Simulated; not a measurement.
# Gd2Mn2Si2, PBE: a self-consistent calculation at fixed positions

Program: an electronic-structure code (development build), plane waves with its own PAW datasets. The cell is strained, with displaced atoms. It was generated, and needn't be a real material.

## Input

Lengths are in Å, energies in eV and positions fractional. Keys for the starting density, mixing and convergence are left out.

```yaml
crystal:
  lattice:
    - [3.965983, 0.036153, -0.115009]
    - [0.036153, 3.86455, -0.012561]
    - [-0.205046, -0.022395, 6.885072]
  atoms:
    - { symbol: Gd, position: [0.262339, 0.264158, 0.634809] }
    - { symbol: Gd, position: [0.719223, 0.741567, 0.338799] }
    - { symbol: Mn, position: [0.736469, 0.273617, 0.011793] }
    - { symbol: Mn, position: [0.237192, 0.739553, 0.010108] }
    - { symbol: Si, position: [0.248822, 0.283568, 0.219592] }
    - { symbol: Si, position: [0.749093, 0.73174, 0.776508] }
kpoints:
  mp_grid: { grid: [5, 5, 3], shift: [0.5, 0.5, 0.5] }
magnetization:
  spin_polarized: false
scf:
  occupations: { method: fermi_dirac }
  lower_state_search: "off"
hamiltonian:
  pseudopotentials: { kind: paw }
  xc: pbe
basis:
  ecutwfc: 420
```

## Result

- Free energy: -27721.5895 eV per cell, -4620.2649 eV per atom (its zero depends on the PAW datasets)
- Energy extrapolated to zero smearing: -27720.7556 eV per cell
- Valence electrons: 74
- k-points at the start of the run: 38
- Spin: not polarised

Electrons near each atom are the smooth valence density's integral over a sphere (radii in Å: Gd 1.40, Mn 1.40, Si 1.40). The spheres may overlap, only waves up to 11 Å⁻¹ are summed, and the values aren't ionic charges.

| Atom | Electrons |
|---|---|
| Gd 1 | 15.98 |
| Gd 2 | 16.06 |
| Mn 3 | 14.69 |
| Mn 4 | 14.72 |
| Si 5 | 3.81 |
| Si 6 | 3.56 |

Long-wave Fourier components of the smooth valence density, as its integral over the cell times exp(-iG·r), in electrons:

| h k l | d, Å | Re | Im |
|---|---|---|---|
| 0 0 1 | 6.876 | 9.89 | -3.49 |
| 1 0 0 | 3.960 | -3.57 | -0.21 |
| 0 1 0 | 3.864 | -5.05 | 0.17 |
| 1 0 -1 | 3.522 | -13.9 | 0.36 |
| 0 0 2 | 3.438 | 12.6 | -4.29 |
| 0 1 -1 | 3.377 | -16.9 | 1.52 |
| 0 1 1 | 3.360 | 13.9 | 1.66 |
| 1 0 1 | 3.348 | 17.1 | 2.79 |
| 1 1 0 | 2.791 | -1.27 | 0.14 |
| 1 -1 0 | 2.741 | 1.56 | -0.86 |
| 1 0 -2 | 2.675 | 18.8 | -2.08 |
| 1 1 -1 | 2.628 | 32.2 | 1.50 |
| 1 -1 -1 | 2.579 | -30.1 | -3.49 |
| 0 1 -2 | 2.576 | 16.2 | -3.47 |

This state isn't known to be the ground state.
